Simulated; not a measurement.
# I2Tm2O2, r2SCAN: a self-consistent calculation at fixed positions

Program: an electronic-structure code (development build), plane waves with its own PAW datasets. The cell is strained, with displaced atoms. It was generated, and needn't be a real material.

## Input

Lengths are in Å, energies in eV and positions fractional. Keys for the starting density, mixing and convergence are left out.

```yaml
crystal:
  lattice:
    - [3.874456, 0.002842, -0.027505]
    - [0.002842, 3.888989, -0.015776]
    - [-0.06486, -0.037201, 9.219608]
  atoms:
    - { symbol: I, position: [0.008866, 0.480421, 0.675154] }
    - { symbol: I, position: [0.496283, 0.03167, 0.337342] }
    - { symbol: Tm, position: [0.009663, 0.503715, 0.134646] }
    - { symbol: Tm, position: [0.494246, 0.985944, 0.880244] }
    - { symbol: O, position: [0.993635, 0.02292, 0.99416] }
    - { symbol: O, position: [0.460453, 0.489271, 0.98939] }
kpoints:
  mp_grid: { grid: [5, 5, 2], shift: [0.0, 0.5, 0.5] }
magnetization:
  spin_polarized: false
scf:
  occupations: { method: fermi_dirac }
  lower_state_search: standard
hamiltonian:
  pseudopotentials: { kind: paw }
  xc: r2scan
basis:
  ecutwfc: 500
```

## Result

- Free energy: -42046.8818 eV per cell, -7007.8136 eV per atom (its zero depends on the PAW datasets)
- Energy extrapolated to zero smearing: -42046.5462 eV per cell
- Valence electrons: 92
- k-points at the start of the run: 25
- Spin: not polarised

Electrons near each atom are the smooth valence density's integral over a sphere (radii in Å: I 1.40, Tm 1.40, O 0.95). The spheres may overlap, only waves up to 11 Å⁻¹ are summed, and the values aren't ionic charges.

| Atom | Electrons |
|---|---|
| I 1 | 15.11 |
| I 2 | 15.13 |
| Tm 3 | 20.81 |
| Tm 4 | 20.97 |
| O 5 | 5.73 |
| O 6 | 5.74 |

Long-wave Fourier components of the smooth valence density, as its integral over the cell times exp(-iG·r), in electrons:

| h k l | d, Å | Re | Im |
|---|---|---|---|
| 0 0 1 | 9.219 | 26.5 | -0.18 |
| 0 0 2 | 4.609 | -4.10 | 2.33 |
| 0 1 0 | 3.889 | -0.26 | -3.05 |
| 1 0 0 | 3.874 | 0.14 | -3.77 |
| 0 1 -1 | 3.594 | 1.74 | -2.15 |
| 1 0 -1 | 3.590 | -0.27 | 2.60 |
| 0 1 1 | 3.573 | -1.03 | 6.46 |
| 1 0 1 | 3.554 | -0.13 | -6.12 |
| 0 0 3 | 3.073 | 6.38 | 2.32 |
| 1 0 -2 | 2.987 | -3.60 | 48.1 |
| 0 1 -2 | 2.984 | 4.43 | -46.9 |
| 0 1 2 | 2.961 | 4.11 | 48.1 |
| 1 0 2 | 2.945 | -4.52 | -48.4 |
| 1 1 0 | 2.747 | -39.7 | 1.29 |

This state isn't known to be the ground state.
